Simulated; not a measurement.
# OsO2K2As4, a composed functional: a self-consistent calculation at fixed positions

Program: an electronic-structure code (development build), plane waves with its own PAW datasets. The cell is a known structure type with other elements put in, then strained and with its atoms displaced. It was generated, and needn't be a real material.

## Input

Lengths are in Å, energies in eV and positions fractional. Keys for the starting density, mixing and convergence are left out.

```yaml
crystal:
  lattice:
    - [-3.293796, 3.279332, 4.111776]
    - [3.300077, -3.314874, 4.145186]
    - [3.296498, 3.317576, -4.140169]
  atoms:
    - { symbol: Os, position: [0.996146, 0.005515, 0.988181] }
    - { symbol: O, position: [0.218041, 0.232583, 0.006484] }
    - { symbol: O, position: [0.760885, 0.79405, 0.995863] }
    - { symbol: K, position: [0.777719, 0.255755, 0.524562] }
    - { symbol: K, position: [0.220624, 0.74248, 0.499048] }
    - { symbol: As, position: [0.249313, 0.23075, 0.47138] }
    - { symbol: As, position: [0.232707, 0.77125, 0.982527] }
    - { symbol: As, position: [0.7552, 0.773565, 0.518834] }
    - { symbol: As, position: [0.775338, 0.23268, 0.990256] }
kpoints:
  mp_grid: { grid: [4, 4, 4], shift: [0.5, 0.0, 0.5] }
magnetization:
  spin_polarized: false
scf:
  occupations: { method: fermi_dirac, width: 0.0342 }
  lower_state_search: "off"
hamiltonian:
  pseudopotentials: { kind: paw }
  xc:
    exchange: { pbe: { weight: 1.0, kappa: 0.477, mu: 0.2409 } }
    correlation: pbe
basis:
  ecutwfc: 420
```

## Result

- Free energy: -35027.1714 eV per cell, -3891.9079 eV per atom (its zero depends on the PAW datasets)
- Energy extrapolated to zero smearing: -35027.1491 eV per cell
- Valence electrons: 106
- k-points at the start of the run: 32
- Spin: not polarised

Electrons near each atom are the smooth valence density's integral over a sphere (radii in Å: Os 1.40, O 0.95, K 1.40, As 1.40). The spheres may overlap, only waves up to 11 Å⁻¹ are summed, and the values aren't ionic charges.

| Atom | Electrons |
|---|---|
| Os 1 | 16.58 |
| O 2 | 5.64 |
| O 3 | 5.55 |
| K 4 | 7.97 |
| K 5 | 7.96 |
| As 6 | 14.08 |
| As 7 | 14.19 |
| As 8 | 14.22 |
| As 9 | 14.41 |

Long-wave Fourier components of the smooth valence density, as its integral over the cell times exp(-iG·r), in electrons:

| h k l | d, Å | Re | Im |
|---|---|---|---|
| 0 1 -1 | 5.176 | 18.7 | -1.98 |
| 0 1 0 | 5.158 | 20.8 | -0.67 |
| 1 0 -1 | 5.150 | 19.3 | -1.09 |
| 1 0 0 | 5.132 | 20.6 | 0.34 |
| 0 0 1 | 4.667 | 9.74 | 3.22 |
| 1 -1 0 | 4.663 | 10.2 | 2.60 |
| 1 1 -1 | 4.128 | 36.5 | -6.23 |
| 1 -1 1 | 3.298 | -12.0 | -0.29 |
| 1 -1 -1 | 3.298 | -11.2 | 4.79 |
| 0 2 -1 | 3.102 | 12.0 | 1.88 |
| 1 1 -2 | 3.100 | 10.9 | -2.28 |
| 1 1 0 | 3.084 | 11.0 | -0.01 |
| 2 0 -1 | 3.080 | 11.2 | 0.88 |
| 0 1 -2 | 2.785 | 11.4 | -1.87 |

This state isn't known to be the ground state.
